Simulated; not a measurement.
# Bi2Be2Ge2, a composed functional: a self-consistent calculation at fixed positions

Program: an electronic-structure code (development build), plane waves with its own PAW datasets. The cell is a known structure type with other elements put in, at an estimated volume. It was generated, and needn't be a real material.

## Input

Lengths are in Å, energies in eV and positions fractional. Keys for the starting density, mixing and convergence are left out.

```yaml
crystal:
  lattice:
    - [3.93486, 0.0, 0.0]
    - [-1.96743, 3.407692, 0.0]
    - [0.0, 0.0, 9.217049]
  atoms:
    - { symbol: Bi, position: [0.0, 0.0, 0.0] }
    - { symbol: Bi, position: [0.0, 0.0, 0.5] }
    - { symbol: Be, position: [0.3333, 0.6667, 0.75] }
    - { symbol: Be, position: [0.6666, 0.3333, 0.25] }
    - { symbol: Ge, position: [0.3333, 0.6667, 0.25] }
    - { symbol: Ge, position: [0.6666, 0.3333, 0.75] }
kpoints:
  mp_grid: { grid: [5, 5, 2], shift: [0.0, 0.0, 0.0] }
magnetization:
  spin_polarized: false
scf:
  occupations: { method: fermi_dirac }
  lower_state_search: "off"
hamiltonian:
  pseudopotentials: { kind: paw }
  xc:
    exchange: { pbe: { weight: 1.0, kappa: 1.207, mu: 0.1908 } }
    correlation: { pbe: { weight: 1.0, beta: 0.0848 } }
basis:
  ecutwfc: 420
```

## Result

- Free energy: -33429.2160 eV per cell, -5571.5360 eV per atom (its zero depends on the PAW datasets)
- Energy extrapolated to zero smearing: -33429.1660 eV per cell
- Valence electrons: 62
- k-points at the start of the run: 18
- Spin: not polarised

Electrons near each atom are the smooth valence density's integral over a sphere (radii in Å: Bi 1.40, Be 1.31, Ge 1.40). The spheres may overlap, only waves up to 11 Å⁻¹ are summed, and the values aren't ionic charges.

| Atom | Electrons |
|---|---|
| Bi 1 | 12.66 |
| Bi 2 | 12.66 |
| Be 3 | 1.86 |
| Be 4 | 1.86 |
| Ge 5 | 12.96 |
| Ge 6 | 12.96 |

Long-wave Fourier components of the smooth valence density, as its integral over the cell times exp(-iG·r), in electrons:

| h k l | d, Å | Re | Im |
|---|---|---|---|
| 0 0 2 | 4.609 | -3.75 | 0.00 |
| 0 1 0 | 3.408 | 6.69 | 0.00 |
| 1 0 0 | 3.408 | 6.68 | 0.00 |
| 1 -1 0 | 3.408 | 6.68 | 0.00 |
| 0 1 1 | 3.196 | 16.2 | 0.00 |
| 0 1 -1 | 3.196 | -16.2 | 0.00 |
| 1 0 1 | 3.196 | -16.2 | -0.01 |
| 1 0 -1 | 3.196 | 16.2 | 0.01 |
| 1 -1 1 | 3.196 | 16.2 | 0.01 |
| 1 -1 -1 | 3.196 | -16.2 | -0.01 |
| 0 1 2 | 2.740 | 23.7 | 0.00 |
| 0 1 -2 | 2.740 | 23.7 | 0.00 |
| 1 0 2 | 2.740 | 23.7 | 0.00 |
| 1 0 -2 | 2.740 | 23.7 | 0.00 |

This state isn't known to be the ground state.
